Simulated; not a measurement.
# O8YCu4Ba2, r2SCAN: a self-consistent calculation at fixed positions

Program: an electronic-structure code (development build), plane waves with its own PAW datasets. The cell is strained, with displaced atoms. It was generated, and needn't be a real material.

## Input

Lengths are in Å, energies in eV and positions fractional. Keys for the starting density, mixing and convergence are left out.

```yaml
crystal:
  lattice:
    - [-3.653916, -0.041158, 0.077548]
    - [-0.041483, -3.783137, 0.019184]
    - [-0.254019, 1.82413, 13.414727]
  atoms:
    - { symbol: O, position: [0.020102, 0.157935, 0.286058] }
    - { symbol: O, position: [0.967779, 0.871186, 0.726078] }
    - { symbol: O, position: [0.027894, 0.722258, 0.441877] }
    - { symbol: O, position: [0.014904, 0.27572, 0.570402] }
    - { symbol: "Y", position: [0.487698, 0.488117, 0.9875] }
    - { symbol: Cu, position: [0.008382, 0.042583, 0.118476] }
    - { symbol: Cu, position: [0.030017, 0.961031, 0.87721] }
    - { symbol: O, position: [0.483056, 0.022898, 0.113844] }
    - { symbol: O, position: [0.494989, 0.98696, 0.895195] }
    - { symbol: Ba, position: [0.505175, 0.587862, 0.259503] }
    - { symbol: Ba, position: [0.509672, 0.366457, 0.728734] }
    - { symbol: O, position: [0.951959, 0.544574, 0.108811] }
    - { symbol: O, position: [0.024305, 0.44214, 0.892087] }
    - { symbol: Cu, position: [0.990697, 0.195633, 0.426968] }
    - { symbol: Cu, position: [0.013376, 0.783143, 0.566652] }
kpoints:
  mp_grid: { grid: [5, 5, 2], shift: [0.0, 0.5, 0.5] }
magnetization:
  spin_polarized: false
scf:
  occupations: { method: fermi_dirac }
  lower_state_search: "off"
hamiltonian:
  pseudopotentials: { kind: paw }
  xc: r2scan
basis:
  ecutwfc: 500
```

## Result

- Free energy: -46866.9624 eV per cell, -3124.4642 eV per atom (its zero depends on the PAW datasets)
- Energy extrapolated to zero smearing: -46866.9157 eV per cell
- Valence electrons: 155
- k-points at the start of the run: 25
- Spin: not polarised

Electrons near each atom are the smooth valence density's integral over a sphere (radii in Å: O 0.95, Y 1.40, Cu 1.40, Ba 1.40). The spheres may overlap, only waves up to 11 Å⁻¹ are summed, and the values aren't ionic charges.

| Atom | Electrons |
|---|---|
| O 1 | 5.70 |
| O 2 | 5.70 |
| O 3 | 5.80 |
| O 4 | 5.71 |
| Y 5 | 9.14 |
| Cu 6 | 19.83 |
| Cu 7 | 20.04 |
| O 8 | 5.81 |
| O 9 | 5.88 |
| Ba 10 | 7.50 |
| Ba 11 | 7.47 |
| O 12 | 5.76 |
| O 13 | 5.83 |
| Cu 14 | 19.36 |
| Cu 15 | 19.78 |

Long-wave Fourier components of the smooth valence density, as its integral over the cell times exp(-iG·r), in electrons:

| h k l | d, Å | Re | Im |
|---|---|---|---|
| 0 0 1 | 13.415 | 7.21 | 0.66 |
| 0 0 2 | 6.707 | 20.1 | 1.29 |
| 0 0 3 | 4.472 | -26.8 | 0.99 |
| 0 1 0 | 3.750 | 30.0 | -2.64 |
| 0 1 -1 | 3.740 | 23.9 | -1.91 |
| 1 0 0 | 3.651 | 65.6 | -5.13 |
| 1 0 1 | 3.560 | -20.2 | -1.77 |
| 0 1 1 | 3.495 | -5.49 | -1.12 |
| 1 0 -1 | 3.486 | -23.4 | -1.41 |
| 0 1 -2 | 3.472 | -11.1 | 0.62 |
| 0 0 4 | 3.354 | -33.1 | 1.01 |
| 1 0 2 | 3.264 | 23.5 | -1.84 |
| 1 0 -2 | 3.152 | 17.1 | -3.08 |
| 0 1 2 | 3.105 | 11.5 | 3.46 |

This state isn't known to be the ground state.
